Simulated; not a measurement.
# O10RbNb3Sr2, a composed functional: a self-consistent calculation at fixed positions

Program: an electronic-structure code (development build), plane waves with its own PAW datasets. The cell is strained, with displaced atoms. It was generated, and needn't be a real material.

## Input

Lengths are in Å, energies in eV and positions fractional. Keys for the starting density, mixing and convergence are left out.

```yaml
crystal:
  lattice:
    - [3.95881659, -0.03218677, 0.02998071]
    - [-0.03218677, 4.00283116, 0.00339659]
    - [0.1175625, 0.01331897, 15.25422586]
  atoms:
    - { symbol: O, position: [0.00331417, 0.49970869, 0.26558876] }
    - { symbol: O, position: [0.50812062, 0.01016364, 0.26355617] }
    - { symbol: O, position: [8.826e-05, 0.50701572, 0.7380788] }
    - { symbol: O, position: [0.49071019, 0.00658131, 0.73291476] }
    - { symbol: O, position: [0.01157506, 0.00696515, 0.3993247] }
    - { symbol: O, position: [0.00010809, 0.00756651, 0.60162221] }
    - { symbol: Rb, position: [0.50920876, 0.50808406, 0.50071227] }
    - { symbol: O, position: [0.00246165, 0.50338031, 0.99918935] }
    - { symbol: O, position: [0.49514617, 0.00891649, 0.00069995] }
    - { symbol: Nb, position: [0.99647908, 0.99702644, 0.00084774] }
    - { symbol: Nb, position: [0.01707099, 0.99393816, 0.29344634] }
    - { symbol: Nb, position: [0.99431454, 0.00197958, 0.7127599] }
    - { symbol: Sr, position: [0.51458045, 0.50252212, 0.14641087] }
    - { symbol: Sr, position: [0.49289102, 0.48561509, 0.85441296] }
    - { symbol: O, position: [0.00113348, 0.00878209, 0.12686556] }
    - { symbol: O, position: [0.00863517, 0.00357958, 0.87209144] }
kpoints:
  mp_grid: { grid: [5, 5, 2], shift: [0.0, 0.5, 0.0] }
magnetization:
  spin_polarized: false
scf:
  occupations: { method: gaussian, width: 0.0155 }
  lower_state_search: "off"
hamiltonian:
  pseudopotentials: { kind: paw }
  xc: { exchange: r2scan, correlation: pbesol }
basis:
  ecutwfc: 500
```

## Result

- Free energy: -29842.5883 eV per cell, -1865.1618 eV per atom (its zero depends on the PAW datasets)
- Energy extrapolated to zero smearing: -29842.5883 eV per cell
- Valence electrons: 128
- k-points at the start of the run: 26
- Spin: not polarised

Electrons near each atom are the smooth valence density's integral over a sphere (radii in Å: O 0.95, Rb 1.40, Nb 1.40, Sr 1.40). The spheres may overlap, only waves up to 11 Å⁻¹ are summed, and the values aren't ionic charges.

| Atom | Electrons |
|---|---|
| O 1 | 5.79 |
| O 2 | 5.80 |
| O 3 | 5.80 |
| O 4 | 5.82 |
| O 5 | 5.97 |
| O 6 | 5.85 |
| Rb 7 | 7.44 |
| O 8 | 5.82 |
| O 9 | 5.84 |
| Nb 10 | 12.10 |
| Nb 11 | 12.55 |
| Nb 12 | 12.29 |
| Sr 13 | 7.99 |
| Sr 14 | 7.99 |
| O 15 | 5.77 |
| O 16 | 5.76 |

Long-wave Fourier components of the smooth valence density, as its integral over the cell times exp(-iG·r), in electrons:

| h k l | d, Å | Re | Im |
|---|---|---|---|
| 0 0 1 | 15.253 | 17.7 | 0.14 |
| 0 0 2 | 7.626 | -13.5 | 0.56 |
| 0 0 3 | 5.084 | 15.9 | -0.77 |
| 0 1 0 | 4.002 | 28.5 | -1.20 |
| 1 0 0 | 3.958 | 28.4 | -0.91 |
| 0 1 1 | 3.873 | 1.54 | -0.45 |
| 0 1 -1 | 3.870 | 0.66 | -0.55 |
| 1 0 1 | 3.845 | 1.25 | 0.26 |
| 1 0 -1 | 3.817 | 1.39 | -0.12 |
| 0 0 4 | 3.813 | 22.6 | -0.92 |
| 0 1 2 | 3.547 | -4.89 | 0.26 |
| 0 1 -2 | 3.541 | -5.36 | 0.43 |
| 1 0 2 | 3.535 | -3.39 | 1.60 |
| 1 0 -2 | 3.491 | -6.87 | -0.26 |

This state isn't known to be the ground state.
